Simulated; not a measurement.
# Hg4Fe2S4, a composed functional: a self-consistent calculation at fixed positions

Program: an electronic-structure code (development build), plane waves with its own PAW datasets. The cell is a known structure type with other elements put in, at an estimated volume. It was generated, and needn't be a real material.

## Input

Lengths are in Å, energies in eV and positions fractional. Keys for the starting density, mixing and convergence are left out.

```yaml
crystal:
  lattice:
    - [4.04828611, 0.0, 0.0]
    - [0.0, 8.02261108, 0.0]
    - [-1.94159237, 0.0, 6.3034268]
  atoms:
    - { symbol: Hg, position: [0.6297, 0.1511, 0.4081] }
    - { symbol: Hg, position: [0.3703, 0.6511, 0.0919] }
    - { symbol: Hg, position: [0.3703, 0.8489, 0.5919] }
    - { symbol: Hg, position: [0.6297, 0.3489, 0.9081] }
    - { symbol: Fe, position: [0.0, 0.0, 0.0] }
    - { symbol: Fe, position: [0.0, 0.5, 0.5] }
    - { symbol: S, position: [0.2014, 0.3705, 0.2338] }
    - { symbol: S, position: [0.7986, 0.8705, 0.2662] }
    - { symbol: S, position: [0.7986, 0.6295, 0.7662] }
    - { symbol: S, position: [0.2014, 0.1295, 0.7338] }
kpoints:
  mp_grid: { grid: [5, 3, 3], shift: [0.5, 0.0, 0.5] }
magnetization:
  spin_polarized: false
scf:
  occupations: { method: methfessel_paxton, width: 0.0975 }
  lower_state_search: "off"
hamiltonian:
  pseudopotentials: { kind: paw }
  xc: { exchange: rpbe, correlation: lyp }
basis:
  ecutwfc: 420
```

## Result

- Free energy: -67845.2924 eV per cell, -6784.5292 eV per atom (its zero depends on the PAW datasets)
- Energy extrapolated to zero smearing: -67845.2913 eV per cell
- Valence electrons: 136
- k-points at the start of the run: 16
- Spin: not polarised

Electrons near each atom are the smooth valence density's integral over a sphere (radii in Å: Hg 1.40, Fe 1.40, S 1.32). The spheres may overlap, only waves up to 11 Å⁻¹ are summed, and the values aren't ionic charges.

| Atom | Electrons |
|---|---|
| Hg 1 | 18.60 |
| Hg 2 | 18.60 |
| Hg 3 | 18.60 |
| Hg 4 | 18.60 |
| Fe 5 | 15.23 |
| Fe 6 | 15.23 |
| S 7 | 5.34 |
| S 8 | 5.34 |
| S 9 | 5.34 |
| S 10 | 5.34 |

Long-wave Fourier components of the smooth valence density, as its integral over the cell times exp(-iG·r), in electrons:

| h k l | d, Å | Re | Im |
|---|---|---|---|
| 0 1 1 | 4.957 | -5.62 | 0.00 |
| 0 1 -1 | 4.957 | -5.62 | 0.00 |
| 0 2 0 | 4.011 | 5.79 | 0.00 |
| 1 0 0 | 3.869 | -10.5 | 0.00 |
| 1 1 0 | 3.485 | 23.9 | 0.00 |
| 1 -1 0 | 3.485 | -23.9 | 0.00 |
| 1 1 -1 | 3.463 | 21.6 | 0.00 |
| 1 -1 -1 | 3.463 | 21.6 | 0.00 |
| 0 2 1 | 3.384 | -15.7 | 0.00 |
| 0 2 -1 | 3.384 | 15.7 | 0.00 |
| 0 0 2 | 3.152 | 33.5 | 0.00 |
| 0 1 2 | 2.933 | 35.0 | 0.00 |
| 0 1 -2 | 2.933 | -35.0 | 0.00 |
| 1 0 -2 | 2.897 | 40.2 | 0.00 |

This state isn't known to be the ground state.
